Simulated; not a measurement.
# Mo8S4, PBE: a self-consistent calculation at fixed positions

Program: an electronic-structure code (development build), plane waves with its own PAW datasets. The cell is a known structure type with other elements put in, then strained and with its atoms displaced. It was generated, and needn't be a real material.

## Input

Lengths are in Å, energies in eV and positions fractional. Keys for the starting density, mixing and convergence are left out.

```yaml
crystal:
  lattice:
    - [6.144483, -0.013094, -0.005443]
    - [-0.008179, 3.84097, -0.011064]
    - [-0.006636, -0.021597, 7.563195]
  atoms:
    - { symbol: Mo, position: [0.03551, 0.25797, 0.189455] }
    - { symbol: Mo, position: [0.450755, 0.746331, 0.687551] }
    - { symbol: Mo, position: [0.539925, 0.259445, 0.308111] }
    - { symbol: Mo, position: [0.966239, 0.759735, 0.805822] }
    - { symbol: Mo, position: [0.15974, 0.250955, 0.578419] }
    - { symbol: Mo, position: [0.34123, 0.755354, 0.077119] }
    - { symbol: Mo, position: [0.662212, 0.247048, 0.920354] }
    - { symbol: Mo, position: [0.834696, 0.741081, 0.42464] }
    - { symbol: S, position: [0.220039, 0.24932, 0.885893] }
    - { symbol: S, position: [0.27907, 0.75807, 0.390171] }
    - { symbol: S, position: [0.714444, 0.246528, 0.609997] }
    - { symbol: S, position: [0.779174, 0.758712, 0.110639] }
kpoints:
  mp_grid: { grid: [3, 5, 3], shift: [0.0, 0.0, 0.0] }
magnetization:
  spin_polarized: false
scf:
  occupations: { method: fermi_dirac }
  lower_state_search: "off"
hamiltonian:
  pseudopotentials: { kind: paw }
  xc: pbe
basis:
  ecutwfc: 420
```

## Result

- Free energy: -43253.9813 eV per cell, -3604.4984 eV per atom (its zero depends on the PAW datasets)
- Energy extrapolated to zero smearing: -43253.7500 eV per cell
- Valence electrons: 136
- k-points at the start of the run: 23
- Spin: not polarised

Electrons near each atom are the smooth valence density's integral over a sphere (radii in Å: Mo 1.40, S 1.32). The spheres may overlap, only waves up to 11 Å⁻¹ are summed, and the values aren't ionic charges.

| Atom | Electrons |
|---|---|
| Mo 1 | 12.70 |
| Mo 2 | 12.75 |
| Mo 3 | 12.73 |
| Mo 4 | 12.73 |
| Mo 5 | 12.93 |
| Mo 6 | 12.86 |
| Mo 7 | 12.87 |
| Mo 8 | 12.88 |
| S 9 | 5.79 |
| S 10 | 5.77 |
| S 11 | 5.78 |
| S 12 | 5.76 |

Long-wave Fourier components of the smooth valence density, as its integral over the cell times exp(-iG·r), in electrons:

| h k l | d, Å | Re | Im |
|---|---|---|---|
| 0 0 1 | 7.563 | -0.53 | 0.49 |
| 1 0 0 | 6.144 | -0.04 | -0.48 |
| 1 0 -1 | 4.773 | -3.74 | -0.52 |
| 1 0 1 | 4.765 | -1.26 | 0.66 |
| 0 1 0 | 3.841 | -0.30 | -0.02 |
| 0 0 2 | 3.781 | -4.25 | -0.83 |
| 0 1 -1 | 3.433 | 9.29 | -1.66 |
| 0 1 1 | 3.417 | -6.96 | 0.76 |
| 1 -1 0 | 3.263 | -0.66 | -0.11 |
| 1 1 0 | 3.251 | 1.16 | -0.45 |
| 1 0 -2 | 3.223 | 17.5 | 0.79 |
| 1 0 2 | 3.218 | -18.5 | 0.30 |
| 2 0 0 | 3.072 | 3.85 | 0.30 |
| 1 -1 1 | 3.001 | -12.9 | 0.75 |

This state isn't known to be the ground state.
